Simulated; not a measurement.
# NAg2S4Bi, LDA: a self-consistent calculation at fixed positions

Program: an electronic-structure code (development build), plane waves with its own PAW datasets. The cell is a slab in vacuum. It was generated, and needn't be a real material.

## Input

Lengths are in Å, energies in eV and positions fractional. Keys for the starting density, mixing and convergence are left out.

```yaml
crystal:
  lattice:
    - [6.071257, 0.0, 0.0]
    - [-2.498329, -5.548058, 0.0]
    - [0.0, 0.0, 17.008233]
  atoms:
    - { symbol: "N", position: [0.154228, 0.861097, 0.112692] }
    - { symbol: Ag, position: [0.783649, 0.236494, 0.037151] }
    - { symbol: Ag, position: [0.534245, 0.506061, 0.175296] }
    - { symbol: S, position: [0.220761, 0.380246, 0.063685] }
    - { symbol: S, position: [0.222806, 0.113266, 0.242648] }
    - { symbol: S, position: [0.789848, 0.465646, 0.241606] }
    - { symbol: S, position: [0.625274, 0.896898, 0.158273] }
    - { symbol: Bi, position: [0.824735, 0.142721, 0.255195] }
kpoints:
  mp_grid: { grid: [3, 3, 1], shift: [0.5, 0.5, 0.0] }
magnetization:
  spin_polarized: false
scf:
  occupations: { method: fermi_dirac }
  lower_state_search: "off"
hamiltonian:
  pseudopotentials: { kind: paw }
  xc: lda
basis:
  ecutwfc: 420
```

## Result

- Free energy: -30840.3660 eV per cell, -3855.0458 eV per atom (its zero depends on the PAW datasets)
- Energy extrapolated to zero smearing: -30840.2481 eV per cell
- Valence electrons: 82
- k-points at the start of the run: 5
- Spin: not polarised

Electrons near each atom are the smooth valence density's integral over a sphere (radii in Å: N 1.02, Ag 1.40, S 1.32, Bi 1.40). The spheres may overlap, only waves up to 11 Å⁻¹ are summed, and the values aren't ionic charges.

| Atom | Electrons |
|---|---|
| N 1 | 4.03 |
| Ag 2 | 17.82 |
| Ag 3 | 18.55 |
| S 4 | 4.99 |
| S 5 | 5.05 |
| S 6 | 6.04 |
| S 7 | 5.51 |
| Bi 8 | 13.40 |

Long-wave Fourier components of the smooth valence density, as its integral over the cell times exp(-iG·r), in electrons:

| h k l | d, Å | Re | Im |
|---|---|---|---|
| 0 0 1 | 17.008 | 39.1 | -57.7 |
| 0 0 2 | 8.504 | -16.5 | -36.3 |
| 0 0 3 | 5.669 | -9.20 | 4.33 |
| 0 1 0 | 5.548 | -5.61 | -26.2 |
| 1 0 0 | 5.536 | -5.13 | 25.2 |
| 0 1 1 | 5.274 | -18.4 | -9.92 |
| 0 1 -1 | 5.274 | 7.71 | -18.7 |
| 1 0 1 | 5.264 | 12.8 | 18.5 |
| 1 0 -1 | 5.264 | -18.8 | 4.64 |
| 1 -1 0 | 5.104 | -2.20 | 9.54 |
| 1 -1 1 | 4.889 | -2.02 | -1.49 |
| 1 -1 -1 | 4.889 | -11.0 | 12.2 |
| 0 1 2 | 4.647 | -1.56 | 4.42 |
| 0 1 -2 | 4.647 | 4.43 | -13.8 |

This state isn't known to be the ground state.
